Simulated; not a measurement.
# SrFeO2, HSE06: a self-consistent calculation at fixed positions

Program: an electronic-structure code (development build), plane waves with its own PAW datasets. The cell is strained, with displaced atoms. It was generated, and needn't be a real material.

## Input

Lengths are in Å, energies in eV and positions fractional. Keys for the starting density, mixing and convergence are left out.

```yaml
crystal:
  lattice:
    - [4.011985, 0.00928, 0.010381]
    - [0.00928, 4.059028, 0.020152]
    - [0.009038, 0.017545, 3.583278]
  atoms:
    - { symbol: Sr, position: [0.480269, 0.513908, 0.467973] }
    - { symbol: Fe, position: [0.986621, 0.034157, 0.062778], spin: 4.0 }
    - { symbol: O, position: [0.522063, 0.015655, 0.036551] }
    - { symbol: O, position: [0.050647, 0.504435, 0.02226] }
kpoints:
  mp_grid: { grid: [5, 5, 5], shift: [0, 0, 0] }
magnetization:
  spin_polarized: true
scf:
  occupations: { method: gaussian, width: 0.0639 }
hamiltonian:
  pseudopotentials: { kind: paw }
  xc: hse06
basis:
  ecutwfc: 420
```

## Result

- Free energy: -9163.5003 eV per cell, -2290.8751 eV per atom (its zero depends on the PAW datasets)
- Energy extrapolated to zero smearing: -9163.5003 eV per cell
- Valence electrons: 38
- k-points at the start of the run: 63
- Spin: collinear
- Total spin moment of the cell: about 4.0 μB

Electrons near each atom are the smooth valence density's integral over a sphere (radii in Å: Sr 1.40, Fe 1.40, O 0.95). The spheres may overlap, only waves up to 11 Å⁻¹ are summed, and the values aren't ionic charges. The spin moments are the program's own, from other spheres that don't overlap.

| Atom | Electrons | Spin moment, μB |
|---|---|---|
| Sr 1 | 8.12 | 0.00 |
| Fe 2 | 15.70 | 3.32 |
| O 3 | 5.73 | 0.15 |
| O 4 | 5.73 | 0.15 |

Long-wave Fourier components of the smooth valence density, as its integral over the cell times exp(-iG·r), in electrons:

| h k l | d, Å | Re | Im |
|---|---|---|---|
| 0 1 0 | 4.059 | 6.33 | -2.59 |
| 1 0 0 | 4.012 | 6.43 | -0.58 |
| 0 0 1 | 3.583 | 15.7 | -7.70 |
| 1 1 0 | 2.860 | 6.84 | 1.29 |
| 1 -1 0 | 2.847 | 6.13 | 5.66 |
| 0 1 1 | 2.699 | 12.5 | -6.25 |
| 1 0 1 | 2.679 | 13.7 | -2.29 |
| 0 1 -1 | 2.673 | 14.2 | 0.84 |
| 1 0 -1 | 2.666 | 13.2 | 3.40 |
| 1 1 1 | 2.247 | -1.14 | -2.11 |
| 1 -1 -1 | 2.232 | -2.75 | 5.75 |
| 1 -1 1 | 2.225 | -0.02 | 0.34 |
| 1 1 -1 | 2.224 | -0.89 | 3.63 |
| 0 2 0 | 2.029 | 16.4 | -4.80 |

This state isn't known to be the ground state. A hybrid can settle in a wrong state on a partly filled d or f shell, so these values are doubtful.
